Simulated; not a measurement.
# Zn5Tl4, r2SCAN: a self-consistent calculation at fixed positions

Program: an electronic-structure code (development build), plane waves with its own PAW datasets. The cell is a known structure type with other elements put in, at an estimated volume, with no exact symmetry. It was generated, and needn't be a real material.

## Input

Lengths are in Å, energies in eV and positions fractional. Keys for the starting density, mixing and convergence are left out.

```yaml
crystal:
  lattice:
    - [-0.10361241, -0.05096356, 3.80260671]
    - [4.98210528, -5.26444015, 1.8285505]
    - [5.32549438, 5.50421685, -2.11489975]
  atoms:
    - { symbol: Zn, position: [0.386407, 0.018773, 0.67975] }
    - { symbol: Zn, position: [0.34199, 0.374221, 0.996348] }
    - { symbol: Zn, position: [0.676186, 0.012851, 0.356664] }
    - { symbol: Zn, position: [0.668078, 0.65715, 0.996523] }
    - { symbol: Tl, position: [0.97922, 0.343766, 0.369766] }
    - { symbol: Tl, position: [0.419697, 0.631991, 0.37475] }
    - { symbol: Tl, position: [0.992596, 0.687525, 0.626529] }
    - { symbol: Tl, position: [0.643941, 0.335781, 0.659161] }
    - { symbol: Zn, position: [0.911783, 0.027003, 0.974054] }
kpoints:
  mp_grid: { grid: [5, 3, 3], shift: [0.5, 0.0, 0.0] }
magnetization:
  spin_polarized: false
scf:
  occupations: { method: fermi_dirac }
  lower_state_search: "off"
hamiltonian:
  pseudopotentials: { kind: paw }
  xc: r2scan
basis:
  ecutwfc: 500
```

## Result

- Free energy: -62457.1973 eV per cell, -6939.6886 eV per atom (its zero depends on the PAW datasets)
- Energy extrapolated to zero smearing: -62457.1409 eV per cell
- Valence electrons: 112
- k-points at the start of the run: 23
- Spin: not polarised

Electrons near each atom are the smooth valence density's integral over a sphere (radii in Å: Zn 1.40, Tl 1.40). The spheres may overlap, only waves up to 11 Å⁻¹ are summed, and the values aren't ionic charges.

| Atom | Electrons |
|---|---|
| Zn 1 | 11.05 |
| Zn 2 | 10.95 |
| Zn 3 | 10.93 |
| Zn 4 | 10.92 |
| Tl 5 | 11.48 |
| Tl 6 | 11.53 |
| Tl 7 | 11.49 |
| Tl 8 | 11.41 |
| Zn 9 | 10.90 |

Long-wave Fourier components of the smooth valence density, as its integral over the cell times exp(-iG·r), in electrons:

| h k l | d, Å | Re | Im |
|---|---|---|---|
| 0 0 1 | 7.589 | -8.72 | 5.03 |
| 0 1 0 | 7.259 | -5.21 | -3.04 |
| 0 1 -1 | 5.353 | 0.11 | -5.26 |
| 0 1 1 | 5.144 | 0.98 | 3.63 |
| 0 0 2 | 3.795 | 15.3 | 6.54 |
| 0 2 0 | 3.629 | 9.50 | -5.15 |
| 1 0 -1 | 3.627 | -3.19 | 2.18 |
| 1 1 -1 | 3.607 | 5.38 | 3.70 |
| 1 0 0 | 3.551 | -8.74 | 11.2 |
| 1 1 0 | 3.502 | 0.02 | 6.12 |
| 0 1 -2 | 3.419 | -10.8 | 2.41 |
| 0 2 -1 | 3.326 | 4.66 | 2.33 |
| 0 1 2 | 3.309 | -6.33 | 4.72 |
| 0 2 1 | 3.225 | 2.84 | -1.73 |

This state isn't known to be the ground state.
